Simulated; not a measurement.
# TiTe2, r2SCAN with spin-orbit coupling: a self-consistent calculation at fixed positions

Program: an electronic-structure code (development build), plane waves with its own PAW datasets. The cell is strained, with displaced atoms. It was generated, and needn't be a real material.

## Input

Lengths are in Å, energies in eV and positions fractional. Keys for the starting density, mixing and convergence are left out.

```yaml
crystal:
  lattice:
    - [3.784864, -0.001043, -0.015787]
    - [-1.893336, 3.291515, 0.017059]
    - [-0.027363, 0.018344, 6.587774]
  atoms:
    - { symbol: Ti, position: [0.976366, 0.993209, 0.991245], spin: 1, spin_axis: [-0.89867, -0.41094, -0.15338] }
    - { symbol: Te, position: [0.326061, 0.65141, 0.232952] }
    - { symbol: Te, position: [0.676369, 0.334193, 0.761093] }
kpoints:
  mp_grid: { grid: [6, 6, 3], shift: [0.5, 0.5, 0.5] }
magnetization:
  noncollinear: true
  spin_orbit: true
scf:
  occupations: { method: fermi_dirac }
hamiltonian:
  pseudopotentials: { kind: paw_fr }
  xc: r2scan
basis:
  ecutwfc: 500
```

## Result

- Free energy: -16472.7236 eV per cell, -5490.9079 eV per atom (its zero depends on the PAW datasets)
- Energy extrapolated to zero smearing: -16472.7065 eV per cell
- Valence electrons: 44
- k-points at the start of the run: 108
- Spin: spinor wavefunctions, with every site's spin moment under 0.01 μB

Electrons near each atom are the smooth valence density's integral over a sphere (radii in Å: Ti 1.40, Te 1.40). The spheres may overlap, only waves up to 11 Å⁻¹ are summed, and the values aren't ionic charges.

| Atom | Electrons |
|---|---|
| Ti 1 | 10.99 |
| Te 2 | 14.24 |
| Te 3 | 14.28 |

Long-wave Fourier components of the smooth valence density, as its integral over the cell times exp(-iG·r), in electrons:

| h k l | d, Å | Re | Im |
|---|---|---|---|
| 0 0 1 | 6.588 | 13.0 | 0.62 |
| 0 0 2 | 3.294 | -12.2 | 0.11 |
| 0 1 0 | 3.291 | -3.26 | -0.17 |
| 1 -1 0 | 3.282 | -2.46 | 1.37 |
| 1 0 0 | 3.280 | -1.52 | 1.23 |
| 0 1 1 | 2.951 | 21.7 | 1.62 |
| 1 -1 -1 | 2.949 | -9.64 | 1.58 |
| 1 0 -1 | 2.942 | 22.8 | 0.27 |
| 0 1 -1 | 2.938 | -9.24 | -0.52 |
| 1 0 1 | 2.931 | -10.2 | 1.27 |
| 1 -1 1 | 2.926 | 22.0 | 0.62 |
| 1 -1 -2 | 2.337 | 10.6 | -0.44 |
| 0 1 2 | 2.335 | 15.6 | 1.70 |
| 1 0 -2 | 2.329 | 14.5 | -0.21 |

This state isn't known to be the ground state.
